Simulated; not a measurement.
# Ga2P2, PBE: a self-consistent calculation at fixed positions

Program: an electronic-structure code (development build), plane waves with its own PAW datasets. The cell is strained, with displaced atoms. It was generated, and needn't be a real material.

## Input

Lengths are in Å, energies in eV and positions fractional. Keys for the starting density, mixing and convergence are left out.

```yaml
crystal:
  lattice:
    - [-2.755732, -0.002711, 2.744596]
    - [2.678584, 0.010845, 2.667447]
    - [0.013556, 5.647314, 0.008135]
  atoms:
    - { symbol: Ga, position: [0.021341, 0.955822, 0.011531] }
    - { symbol: Ga, position: [0.488727, 0.491583, 0.465563] }
    - { symbol: P, position: [0.05852, 0.517333, 0.261959] }
    - { symbol: P, position: [0.491653, 0.011757, 0.743825] }
kpoints:
  mp_grid: { grid: [5, 5, 3], shift: [0.5, 0.5, 0.0] }
magnetization:
  spin_polarized: false
scf:
  occupations: { method: fermi_dirac, width: 0.0133 }
  lower_state_search: "off"
hamiltonian:
  pseudopotentials: { kind: paw }
  xc: pbe
basis:
  ecutwfc: 420
```

## Result

- Free energy: -9077.8668 eV per cell, -2269.4667 eV per atom (its zero depends on the PAW datasets)
- Energy extrapolated to zero smearing: -9077.8668 eV per cell
- Valence electrons: 36
- k-points at the start of the run: 38
- Spin: not polarised

Electrons near each atom are the smooth valence density's integral over a sphere (radii in Å: Ga 1.40, P 1.39). The spheres may overlap, only waves up to 11 Å⁻¹ are summed, and the values aren't ionic charges.

| Atom | Electrons |
|---|---|
| Ga 1 | 12.20 |
| Ga 2 | 12.40 |
| P 3 | 4.99 |
| P 4 | 4.52 |

Long-wave Fourier components of the smooth valence density, as its integral over the cell times exp(-iG·r), in electrons:

| h k l | d, Å | Re | Im |
|---|---|---|---|
| 0 0 1 | 5.647 | -0.20 | -3.21 |
| 1 0 0 | 3.889 | -0.22 | -3.24 |
| 0 1 0 | 3.780 | -0.39 | 2.33 |
| 1 0 -1 | 3.205 | 19.2 | 2.15 |
| 1 0 1 | 3.201 | 17.4 | -3.26 |
| 0 1 1 | 3.150 | 18.5 | 8.30 |
| 0 1 -1 | 3.133 | 17.6 | -2.34 |
| 0 0 2 | 2.824 | 13.5 | 2.50 |
| 1 -1 0 | 2.716 | 13.7 | -3.07 |
| 1 1 0 | 2.705 | 14.3 | 2.96 |
| 1 -1 -1 | 2.453 | -0.59 | -1.14 |
| 1 -1 1 | 2.443 | -0.21 | -5.61 |
| 1 1 1 | 2.443 | 1.04 | -2.24 |
| 1 1 -1 | 2.437 | -0.53 | 2.49 |

This state isn't known to be the ground state.
